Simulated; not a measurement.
# F6PtMn, r2SCAN: a self-consistent calculation at fixed positions

Program: an electronic-structure code (development build), plane waves with its own PAW datasets. The cell matches entry 1536610 of the Crystallography Open Database, at 0.983 times its volume per atom.

## Input

Lengths are in Å, energies in eV and positions fractional. Keys for the starting density, mixing and convergence are left out.

```yaml
crystal:
  lattice:
    - [2.53012189, 1.4607701, 4.71560043]
    - [-2.53012189, 1.4607701, 4.71560043]
    - [0.0, -2.92153026, 4.71560043]
  atoms:
    - { symbol: F, position: [0.239, 0.649, 0.872] }
    - { symbol: F, position: [0.872, 0.239, 0.649] }
    - { symbol: F, position: [0.649, 0.872, 0.239] }
    - { symbol: F, position: [0.761, 0.351, 0.128] }
    - { symbol: F, position: [0.128, 0.761, 0.351] }
    - { symbol: F, position: [0.351, 0.128, 0.761] }
    - { symbol: Pt, position: [0.0, 0.0, 0.0] }
    - { symbol: Mn, position: [0.5, 0.5, 0.5] }
kpoints:
  mp_grid: { grid: [4, 4, 4], shift: [0.0, 0.0, 0.0] }
magnetization:
  spin_polarized: true
scf:
  occupations: { method: fermi_dirac }
hamiltonian:
  pseudopotentials: { kind: paw }
  xc: r2scan
basis:
  ecutwfc: 500
```

## Result

- Free energy: -21298.3301 eV per cell, -2662.2913 eV per atom (its zero depends on the PAW datasets)
- Energy extrapolated to zero smearing: -21298.3300 eV per cell
- Valence electrons: 75
- k-points at the start of the run: 14
- Spin: collinear
- Total spin moment of the cell: about 5.0 μB

Electrons near each atom are the smooth valence density's integral over a sphere (radii in Å: F 0.96, Pt 1.40, Mn 1.40). The spheres may overlap, only waves up to 11 Å⁻¹ are summed, and the values aren't ionic charges. The spin moments are the program's own, from other spheres that don't overlap.

| Atom | Electrons | Spin moment, μB |
|---|---|---|
| F 1 | 6.81 | 0.03 |
| F 2 | 6.81 | 0.03 |
| F 3 | 6.81 | 0.03 |
| F 4 | 6.81 | 0.03 |
| F 5 | 6.81 | 0.03 |
| F 6 | 6.81 | 0.03 |
| Pt 7 | 18.08 | 0.11 |
| Mn 8 | 14.34 | 4.09 |

Long-wave Fourier components of the smooth valence density, as its integral over the cell times exp(-iG·r), in electrons:

| h k l | d, Å | Re | Im |
|---|---|---|---|
| 1 1 1 | 4.716 | 4.07 | 0.00 |
| 0 1 0 | 4.186 | 3.45 | 0.00 |
| 1 0 0 | 4.186 | 3.45 | 0.00 |
| 0 0 1 | 4.186 | 3.45 | 0.00 |
| 1 1 0 | 3.725 | 30.2 | 0.00 |
| 1 0 1 | 3.725 | 30.2 | 0.00 |
| 0 1 1 | 3.725 | 30.2 | 0.00 |
| 2 1 1 | 2.752 | 14.1 | 0.00 |
| 1 2 1 | 2.752 | 14.1 | 0.00 |
| 1 1 2 | 2.752 | 14.1 | 0.00 |
| 0 1 -1 | 2.530 | 4.97 | 0.00 |
| 1 0 -1 | 2.530 | 4.97 | 0.00 |
| 1 -1 0 | 2.530 | 4.97 | 0.00 |
| 2 2 1 | 2.377 | -1.51 | 0.00 |

This state isn't known to be the ground state.
